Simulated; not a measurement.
# H8Na2Sb2, PBE: a self-consistent calculation at fixed positions

Program: an electronic-structure code (development build), plane waves with its own PAW datasets. The cell is a slab in vacuum. It was generated, and needn't be a real material.

## Input

Lengths are in Å, energies in eV and positions fractional. Keys for the starting density, mixing and convergence are left out.

```yaml
crystal:
  lattice:
    - [5.104, 0.0, 0.0]
    - [0.467874, 5.088373, 0.0]
    - [0.0, 0.0, 17.645745]
  atoms:
    - { symbol: H, position: [0.231473, 0.184741, 0.251439] }
    - { symbol: H, position: [0.818833, 0.785367, 0.029917] }
    - { symbol: H, position: [0.198638, 0.152913, 0.030983] }
    - { symbol: H, position: [0.79212, 0.813746, 0.249751] }
    - { symbol: H, position: [0.690478, 0.342622, 0.172781] }
    - { symbol: H, position: [0.34413, 0.65781, 0.396628] }
    - { symbol: H, position: [0.332622, 0.681736, 0.121079] }
    - { symbol: H, position: [0.672477, 0.318082, 0.335685] }
    - { symbol: Na, position: [0.336979, 0.633766, 0.242264] }
    - { symbol: Na, position: [0.618893, 0.375477, 0.037392] }
    - { symbol: Sb, position: [0.850782, 0.137253, 0.241897] }
    - { symbol: Sb, position: [0.152995, 0.843725, 0.039705] }
kpoints:
  mp_grid: { grid: [4, 4, 1], shift: [0.5, 0.5, 0.0] }
magnetization:
  spin_polarized: false
scf:
  occupations: { method: fermi_dirac }
  lower_state_search: "off"
hamiltonian:
  pseudopotentials: { kind: paw }
  xc: pbe
basis:
  ecutwfc: 420
```

## Result

- Free energy: -16060.9891 eV per cell, -1338.4158 eV per atom (its zero depends on the PAW datasets)
- Energy extrapolated to zero smearing: -16060.9190 eV per cell
- Valence electrons: 56
- k-points at the start of the run: 8
- Spin: not polarised

Electrons near each atom are the smooth valence density's integral over a sphere (radii in Å: H 0.66, Na 1.40, Sb 1.40). The spheres may overlap, only waves up to 11 Å⁻¹ are summed, and the values aren't ionic charges.

| Atom | Electrons |
|---|---|
| H 1 | 0.58 |
| H 2 | 0.64 |
| H 3 | 0.70 |
| H 4 | 0.66 |
| H 5 | 0.65 |
| H 6 | 0.49 |
| H 7 | 0.63 |
| H 8 | 0.50 |
| Na 9 | 8.22 |
| Na 10 | 8.18 |
| Sb 11 | 13.18 |
| Sb 12 | 13.33 |

Long-wave Fourier components of the smooth valence density, as its integral over the cell times exp(-iG·r), in electrons:

| h k l | d, Å | Re | Im |
|---|---|---|---|
| 0 0 1 | 17.646 | 25.7 | -34.6 |
| 0 0 2 | 8.823 | -3.16 | -13.3 |
| 0 0 3 | 5.882 | 13.5 | 5.71 |
| 0 1 0 | 5.088 | 3.41 | 1.68 |
| 1 0 0 | 5.083 | 3.41 | -1.86 |
| 0 1 1 | 4.889 | -0.34 | 2.07 |
| 0 1 -1 | 4.889 | 4.36 | 6.84 |
| 1 0 1 | 4.884 | 4.06 | -6.68 |
| 1 0 -1 | 4.884 | 0.01 | -1.78 |
| 0 0 4 | 4.411 | 29.4 | -12.5 |
| 0 1 2 | 4.408 | 0.57 | 6.70 |
| 0 1 -2 | 4.408 | -3.21 | 9.05 |
| 1 0 2 | 4.404 | -3.20 | -8.67 |
| 1 0 -2 | 4.404 | 0.26 | -6.06 |

This state isn't known to be the ground state.
